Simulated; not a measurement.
# O3Cu2Sr, PBE: a self-consistent calculation at fixed positions

Program: an electronic-structure code (development build), plane waves with its own PAW datasets. The cell is strained, with displaced atoms. It was generated, and needn't be a real material.

## Input

Lengths are in Å, energies in eV and positions fractional. Keys for the starting density, mixing and convergence are left out.

```yaml
crystal:
  lattice:
    - [4.029023, -0.086218, -0.013743]
    - [2.141306, -5.658986, -0.094883]
    - [0.012209, -0.053168, -3.423962]
  atoms:
    - { symbol: O, position: [0.541028, 0.961891, 0.9788] }
    - { symbol: Cu, position: [0.31812, 0.342185, 0.004945] }
    - { symbol: Cu, position: [0.703763, 0.667504, 0.956559] }
    - { symbol: O, position: [0.154194, 0.666408, 0.998065] }
    - { symbol: O, position: [0.846627, 0.367286, 0.05609] }
    - { symbol: Sr, position: [0.972981, 0.021222, 0.515857] }
kpoints:
  mp_grid: { grid: [5, 3, 5], shift: [0.5, 0.0, 0.5] }
magnetization:
  spin_polarized: false
scf:
  occupations: { method: gaussian, width: 0.054 }
  lower_state_search: "off"
hamiltonian:
  pseudopotentials: { kind: paw }
  xc: pbe
basis:
  ecutwfc: 420
```

## Result

- Free energy: -18495.7231 eV per cell, -3082.6205 eV per atom (its zero depends on the PAW datasets)
- Energy extrapolated to zero smearing: -18495.7203 eV per cell
- Valence electrons: 66
- k-points at the start of the run: 38
- Spin: not polarised

Electrons near each atom are the smooth valence density's integral over a sphere (radii in Å: O 0.95, Cu 1.40, Sr 1.40). The spheres may overlap, only waves up to 11 Å⁻¹ are summed, and the values aren't ionic charges.

| Atom | Electrons |
|---|---|
| O 1 | 5.79 |
| Cu 2 | 19.15 |
| Cu 3 | 20.44 |
| O 4 | 5.69 |
| O 5 | 5.76 |
| Sr 6 | 8.15 |

Long-wave Fourier components of the smooth valence density, as its integral over the cell times exp(-iG·r), in electrons:

| h k l | d, Å | Re | Im |
|---|---|---|---|
| 0 1 0 | 5.610 | -11.6 | 1.57 |
| 1 1 0 | 3.843 | -15.2 | 1.89 |
| 1 0 0 | 3.738 | -4.42 | 3.00 |
| 0 0 1 | 3.423 | 38.7 | 3.20 |
| 0 1 1 | 2.963 | -24.9 | 2.71 |
| 0 1 -1 | 2.882 | -14.6 | 1.94 |
| 0 2 0 | 2.805 | -7.31 | 2.22 |
| 1 2 0 | 2.802 | 19.6 | -3.20 |
| 1 -1 0 | 2.682 | 18.8 | 1.34 |
| 1 1 1 | 2.577 | -19.7 | -0.82 |
| 1 1 -1 | 2.536 | -22.5 | 4.60 |
| 1 0 -1 | 2.530 | -9.43 | 2.05 |
| 1 0 1 | 2.518 | -15.1 | -1.43 |
| 0 2 1 | 2.203 | -8.42 | 2.95 |

This state isn't known to be the ground state.
